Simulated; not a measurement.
# Br6C2H2, PBE: a self-consistent calculation at fixed positions

Program: an electronic-structure code (development build), plane waves with its own PAW datasets. The cell is a slab in vacuum. It was generated, and needn't be a real material.

## Input

Lengths are in Å, energies in eV and positions fractional. Keys for the starting density, mixing and convergence are left out.

```yaml
crystal:
  lattice:
    - [6.331153, 0.0, 0.0]
    - [3.070025, 5.394345, 0.0]
    - [0.0, 0.0, 19.395627]
  atoms:
    - { symbol: Br, position: [0.033793, 0.637077, 0.234258] }
    - { symbol: Br, position: [0.38032, 0.684697, 0.048136] }
    - { symbol: Br, position: [0.291325, 0.04587, 0.230294] }
    - { symbol: Br, position: [0.959544, 0.36136, 0.049745] }
    - { symbol: Br, position: [0.602346, 0.326239, 0.235315] }
    - { symbol: Br, position: [0.674437, 0.943964, 0.050356] }
    - { symbol: C, position: [0.311298, 0.349911, 0.263551] }
    - { symbol: C, position: [0.66679, 0.680629, 0.075681] }
    - { symbol: H, position: [0.317862, 0.333694, 0.325793] }
    - { symbol: H, position: [0.670914, 0.637831, 0.135158] }
kpoints:
  mp_grid: { grid: [3, 4, 1], shift: [0.5, 0.0, 0.0] }
magnetization:
  spin_polarized: false
scf:
  occupations: { method: fermi_dirac }
  lower_state_search: "off"
hamiltonian:
  pseudopotentials: { kind: paw }
  xc: pbe
basis:
  ecutwfc: 420
```

## Result

- Free energy: -17231.0567 eV per cell, -1723.1057 eV per atom (its zero depends on the PAW datasets)
- Energy extrapolated to zero smearing: -17231.0567 eV per cell
- Valence electrons: 52
- k-points at the start of the run: 7
- Spin: not polarised

Electrons near each atom are the smooth valence density's integral over a sphere (radii in Å: Br 1.40, C 1.06, H 0.66). The spheres may overlap, only waves up to 11 Å⁻¹ are summed, and the values aren't ionic charges.

| Atom | Electrons |
|---|---|
| Br 1 | 6.24 |
| Br 2 | 6.25 |
| Br 3 | 6.07 |
| Br 4 | 6.13 |
| Br 5 | 6.26 |
| Br 6 | 6.45 |
| C 7 | 3.99 |
| C 8 | 4.22 |
| H 9 | 0.74 |
| H 10 | 0.77 |

Long-wave Fourier components of the smooth valence density, as its integral over the cell times exp(-iG·r), in electrons:

| h k l | d, Å | Re | Im |
|---|---|---|---|
| 0 0 1 | 19.396 | 25.1 | -34.0 |
| 0 0 2 | 9.698 | -5.33 | -17.8 |
| 0 0 3 | 6.465 | 6.48 | 2.12 |
| 1 0 0 | 5.502 | -5.15 | -0.90 |
| 1 1 0 | 5.418 | -6.19 | -1.02 |
| 0 1 0 | 5.394 | -5.58 | 0.67 |
| 1 0 1 | 5.293 | -6.60 | 8.55 |
| 1 0 -1 | 5.293 | 1.48 | 2.03 |
| 1 1 1 | 5.218 | 0.01 | -2.24 |
| 1 1 -1 | 5.218 | -5.72 | -10.5 |
| 0 1 1 | 5.197 | -4.52 | 9.81 |
| 0 1 -1 | 5.197 | 1.02 | 1.57 |
| 0 0 4 | 4.849 | 19.0 | -12.6 |
| 1 0 2 | 4.786 | 4.41 | 11.0 |

This state isn't known to be the ground state.
